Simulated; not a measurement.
# Pt3BPr, PBE: a self-consistent calculation at fixed positions

Program: an electronic-structure code (development build), plane waves with its own PAW datasets. The cell matches entry 1511302 of the Crystallography Open Database, at 1.011 times its volume per atom.

## Input

Lengths are in Å, energies in eV and positions fractional. Keys for the starting density, mixing and convergence are left out.

```yaml
crystal:
  lattice:
    - [4.009728, 0.0, 0.0]
    - [0.0, 4.009728, 0.0]
    - [0.0, 0.0, 5.079658]
  atoms:
    - { symbol: Pt, position: [0.0, 0.5, 0.5] }
    - { symbol: Pt, position: [0.5, 0.0, 0.5] }
    - { symbol: B, position: [0.5, 0.5, 0.665] }
    - { symbol: Pr, position: [0.0, 0.0, 0.0] }
    - { symbol: Pt, position: [0.5, 0.5, 0.1076] }
kpoints:
  mp_grid: { grid: [5, 5, 4], shift: [0.5, 0.5, 0.5] }
magnetization:
  spin_polarized: false
scf:
  occupations: { method: fermi_dirac }
  lower_state_search: "off"
hamiltonian:
  pseudopotentials: { kind: paw }
  xc: pbe
basis:
  ecutwfc: 420
```

## Result

- Free energy: -44663.3337 eV per cell, -8932.6667 eV per atom (its zero depends on the PAW datasets)
- Energy extrapolated to zero smearing: -44663.1094 eV per cell
- Valence electrons: 70
- k-points at the start of the run: 12
- Spin: not polarised

Electrons near each atom are the smooth valence density's integral over a sphere (radii in Å: Pt 1.40, B 1.15, Pr 1.40). The spheres may overlap, only waves up to 11 Å⁻¹ are summed, and the values aren't ionic charges.

| Atom | Electrons |
|---|---|
| Pt 1 | 17.16 |
| Pt 2 | 17.16 |
| B 3 | 3.06 |
| Pr 4 | 10.50 |
| Pt 5 | 17.18 |

Long-wave Fourier components of the smooth valence density, as its integral over the cell times exp(-iG·r), in electrons:

| h k l | d, Å | Re | Im |
|---|---|---|---|
| 0 0 1 | 5.080 | -9.95 | -7.36 |
| 0 1 0 | 4.010 | -7.49 | 0.00 |
| 1 0 0 | 4.010 | -7.49 | 0.00 |
| 0 1 1 | 3.147 | -2.24 | 5.79 |
| 0 1 -1 | 3.147 | -2.24 | -5.79 |
| 1 0 1 | 3.147 | -2.24 | 5.79 |
| 1 0 -1 | 3.147 | -2.24 | -5.79 |
| 1 1 0 | 2.835 | -3.93 | 0.00 |
| 1 -1 0 | 2.835 | -3.93 | 0.00 |
| 0 0 2 | 2.540 | 23.9 | -9.79 |
| 1 1 1 | 2.476 | 28.0 | -4.69 |
| 1 1 -1 | 2.476 | 28.0 | 4.69 |
| 1 -1 1 | 2.476 | 28.0 | -4.69 |
| 1 -1 -1 | 2.476 | 28.0 | 4.69 |

This state isn't known to be the ground state.
